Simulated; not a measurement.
# B2YIr3, PBE: a self-consistent calculation at fixed positions

Program: an electronic-structure code (development build), plane waves with its own PAW datasets. The cell is strained, with displaced atoms. It was generated, and needn't be a real material.

## Input

Lengths are in Å, energies in eV and positions fractional. Keys for the starting density, mixing and convergence are left out.

```yaml
crystal:
  lattice:
    - [2.650129, 4.687855, -0.024432]
    - [2.680178, -4.705223, 0.014752]
    - [0.025688, 0.012855, -3.062604]
  atoms:
    - { symbol: B, position: [0.309281, 0.62298, 0.079089] }
    - { symbol: B, position: [0.649734, 0.282867, 0.05151] }
    - { symbol: "Y", position: [0.0364, 0.040152, 0.901354] }
    - { symbol: Ir, position: [0.495748, 0.028809, 0.508475] }
    - { symbol: Ir, position: [0.960846, 0.484071, 0.48076] }
    - { symbol: Ir, position: [0.475458, 0.497192, 0.514883] }
kpoints:
  mp_grid: { grid: [4, 4, 6], shift: [0.0, 0.0, 0.0] }
magnetization:
  spin_polarized: false
scf:
  occupations: { method: fermi_dirac }
  lower_state_search: "off"
hamiltonian:
  pseudopotentials: { kind: paw }
  xc: pbe
basis:
  ecutwfc: 420
```

## Result

- Free energy: -39967.8835 eV per cell, -6661.3139 eV per atom (its zero depends on the PAW datasets)
- Energy extrapolated to zero smearing: -39967.8443 eV per cell
- Valence electrons: 68
- k-points at the start of the run: 52
- Spin: not polarised

Electrons near each atom are the smooth valence density's integral over a sphere (radii in Å: B 1.15, Y 1.40, Ir 1.40). The spheres may overlap, only waves up to 11 Å⁻¹ are summed, and the values aren't ionic charges.

| Atom | Electrons |
|---|---|
| B 1 | 3.44 |
| B 2 | 3.96 |
| Y 3 | 9.16 |
| Ir 4 | 16.79 |
| Ir 5 | 16.64 |
| Ir 6 | 16.58 |

Long-wave Fourier components of the smooth valence density, as its integral over the cell times exp(-iG·r), in electrons:

| h k l | d, Å | Re | Im |
|---|---|---|---|
| 1 -1 0 | 4.696 | -7.68 | -2.34 |
| 0 1 0 | 4.649 | -8.05 | -6.61 |
| 1 0 0 | 4.623 | -8.16 | -1.20 |
| 0 0 1 | 3.062 | -23.3 | 2.19 |
| 1 -2 0 | 2.707 | -1.88 | -4.01 |
| 2 -1 0 | 2.692 | -1.44 | -5.05 |
| 1 1 0 | 2.665 | -2.41 | -1.23 |
| 1 -1 1 | 2.575 | 10.6 | 6.38 |
| 1 0 1 | 2.568 | 11.8 | -0.66 |
| 0 1 1 | 2.563 | 11.5 | 4.90 |
| 1 -1 -1 | 2.555 | 10.5 | -2.39 |
| 0 1 -1 | 2.552 | 10.2 | -2.31 |
| 1 0 -1 | 2.538 | 10.1 | -1.97 |
| 2 -2 0 | 2.348 | 24.0 | 7.69 |

This state isn't known to be the ground state.
